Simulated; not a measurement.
# Cr8Ta4, a composed functional: a self-consistent calculation at fixed positions

Program: an electronic-structure code (development build), plane waves with its own PAW datasets. The cell is a crystal's, with a point defect. It was generated, and needn't be a real material.

## Input

Lengths are in Å, energies in eV and positions fractional. Keys for the starting density, mixing and convergence are left out.

```yaml
crystal:
  lattice:
    - [4.891152, 0.003305, 0.029569]
    - [-2.442714, 4.170492, -0.041944]
    - [0.048403, -0.051336, 7.911824]
  atoms:
    - { symbol: Cr, position: [0.846942, 0.660062, 0.239947] }
    - { symbol: Cr, position: [0.151541, 0.823873, 0.742573] }
    - { symbol: Cr, position: [0.319989, 0.158057, 0.255575] }
    - { symbol: Cr, position: [0.167974, 0.326268, 0.746296] }
    - { symbol: Cr, position: [0.823754, 0.164286, 0.259959] }
    - { symbol: Cr, position: [0.658328, 0.836478, 0.741784] }
    - { symbol: Ta, position: [0.339928, 0.678831, 0.060299] }
    - { symbol: Cr, position: [0.677525, 0.336294, 0.570917] }
    - { symbol: Ta, position: [0.34134, 0.653868, 0.441947] }
    - { symbol: Ta, position: [0.66587, 0.316897, 0.937529] }
    - { symbol: Ta, position: [0.002657, 0.023312, 0.997931] }
    - { symbol: Cr, position: [0.001927, 0.006229, 0.492551] }
kpoints:
  mp_grid: { grid: [4, 4, 3], shift: [0.0, 0.5, 0.5] }
magnetization:
  spin_polarized: false
scf:
  occupations: { method: fermi_dirac, width: 0.0884 }
  lower_state_search: "off"
hamiltonian:
  pseudopotentials: { kind: paw }
  xc: { exchange: slater, correlation: pbe }
basis:
  ecutwfc: 420
```

## Result

- Free energy: -64774.2726 eV per cell, -5397.8560 eV per atom (its zero depends on the PAW datasets)
- Energy extrapolated to zero smearing: -64774.0835 eV per cell
- Valence electrons: 164
- k-points at the start of the run: 24
- Spin: not polarised

Electrons near each atom are the smooth valence density's integral over a sphere (radii in Å: Cr 1.40, Ta 1.40). The spheres may overlap, only waves up to 11 Å⁻¹ are summed, and the values aren't ionic charges.

| Atom | Electrons |
|---|---|
| Cr 1 | 14.11 |
| Cr 2 | 14.06 |
| Cr 3 | 14.17 |
| Cr 4 | 14.19 |
| Cr 5 | 14.16 |
| Cr 6 | 14.09 |
| Ta 7 | 11.40 |
| Cr 8 | 13.34 |
| Ta 9 | 11.24 |
| Ta 10 | 11.39 |
| Ta 11 | 12.11 |
| Cr 12 | 14.08 |

Long-wave Fourier components of the smooth valence density, as its integral over the cell times exp(-iG·r), in electrons:

| h k l | d, Å | Re | Im |
|---|---|---|---|
| 0 0 1 | 7.911 | -4.57 | 1.20 |
| 1 0 0 | 4.222 | 13.8 | 2.02 |
| 1 -1 0 | 4.217 | 10.7 | -0.17 |
| 0 1 0 | 4.172 | 13.3 | -3.99 |
| 0 0 2 | 3.955 | -20.3 | -3.29 |
| 1 -1 1 | 3.748 | -9.91 | 0.44 |
| 1 0 1 | 3.731 | 4.01 | -3.12 |
| 1 0 -1 | 3.719 | -7.59 | -0.18 |
| 0 1 -1 | 3.710 | 5.48 | 3.17 |
| 1 -1 -1 | 3.695 | 4.87 | 1.47 |
| 0 1 1 | 3.671 | -7.21 | 0.59 |
| 1 -1 2 | 2.910 | -6.29 | 3.57 |
| 1 0 2 | 2.892 | -1.84 | 2.79 |
| 0 1 -2 | 2.889 | -5.55 | -5.61 |

This state isn't known to be the ground state.
